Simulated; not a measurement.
# PdHgCl6Cs2, PBE with spin-orbit coupling: a self-consistent calculation at fixed positions

Program: an electronic-structure code (development build), plane waves with its own PAW datasets. The cell is strained, with displaced atoms. It was generated, and needn't be a real material.

## Input

Lengths are in Å, energies in eV and positions fractional. Keys for the starting density, mixing and convergence are left out.

```yaml
crystal:
  lattice:
    - [-0.126434, 7.747037, -0.112653]
    - [7.508868, -0.126434, -0.104392]
    - [3.767587, 3.892714, -5.529494]
  atoms:
    - { symbol: Pd, position: [0.995773, 0.003972, 0.993285] }
    - { symbol: Hg, position: [0.502683, 0.519278, 0.985974] }
    - { symbol: Cl, position: [0.2893, 0.282435, 0.405042] }
    - { symbol: Cl, position: [0.698302, 0.722942, 0.580643] }
    - { symbol: Cs, position: [0.728255, 0.220921, 0.543816] }
    - { symbol: Cs, position: [0.268273, 0.738779, 0.487023] }
    - { symbol: Cl, position: [0.240593, 0.224268, 0.014349] }
    - { symbol: Cl, position: [0.212332, 0.778714, 0.996798] }
    - { symbol: Cl, position: [0.794753, 0.79442, 0.977569] }
    - { symbol: Cl, position: [0.785661, 0.238536, 0.976413] }
kpoints:
  mp_grid: { grid: [3, 3, 4], shift: [0.5, 0.5, 0.5] }
magnetization:
  noncollinear: true
  spin_orbit: true
scf:
  occupations: { method: cold, width: 0.1713 }
hamiltonian:
  pseudopotentials: { kind: paw_fr }
  xc: pbe
basis:
  ecutwfc: 420
```

## Result

- Free energy: -38667.3615 eV per cell, -3866.7361 eV per atom (its zero depends on the PAW datasets)
- Energy extrapolated to zero smearing: -38667.3615 eV per cell
- Valence electrons: 98
- k-points at the start of the run: 18
- Spin: spinor wavefunctions, with every site's spin moment under 0.01 μB

Electrons near each atom are the smooth valence density's integral over a sphere (radii in Å: Pd 1.40, Hg 1.40, Cl 1.28, Cs 1.40). The spheres may overlap, only waves up to 11 Å⁻¹ are summed, and the values aren't ionic charges.

| Atom | Electrons |
|---|---|
| Pd 1 | 17.15 |
| Hg 2 | 18.73 |
| Cl 3 | 6.26 |
| Cl 4 | 6.32 |
| Cs 5 | 6.68 |
| Cs 6 | 6.67 |
| Cl 7 | 6.17 |
| Cl 8 | 6.19 |
| Cl 9 | 6.25 |
| Cl 10 | 6.18 |

Long-wave Fourier components of the smooth valence density, as its integral over the cell times exp(-iG·r), in electrons:

| h k l | d, Å | Re | Im |
|---|---|---|---|
| 1 0 1 | 6.391 | -2.76 | -0.26 |
| 0 1 1 | 6.253 | -0.65 | 0.79 |
| 1 0 0 | 6.210 | -1.79 | 0.32 |
| 0 1 0 | 6.087 | 1.25 | 1.54 |
| 1 -1 0 | 5.481 | 32.2 | 3.37 |
| 0 0 1 | 5.418 | 33.4 | 4.12 |
| 1 1 1 | 5.299 | 31.8 | 2.09 |
| 2 0 1 | 3.870 | 28.8 | 3.51 |
| 1 1 2 | 3.869 | 29.6 | 2.63 |
| 1 -1 1 | 3.854 | 28.5 | -0.18 |
| 1 -1 -1 | 3.852 | 30.2 | -0.39 |
| 0 2 1 | 3.752 | 27.8 | 0.10 |
| 1 1 0 | 3.713 | 28.5 | 0.01 |
| 2 -1 1 | 3.334 | -6.29 | -1.63 |

This state isn't known to be the ground state.
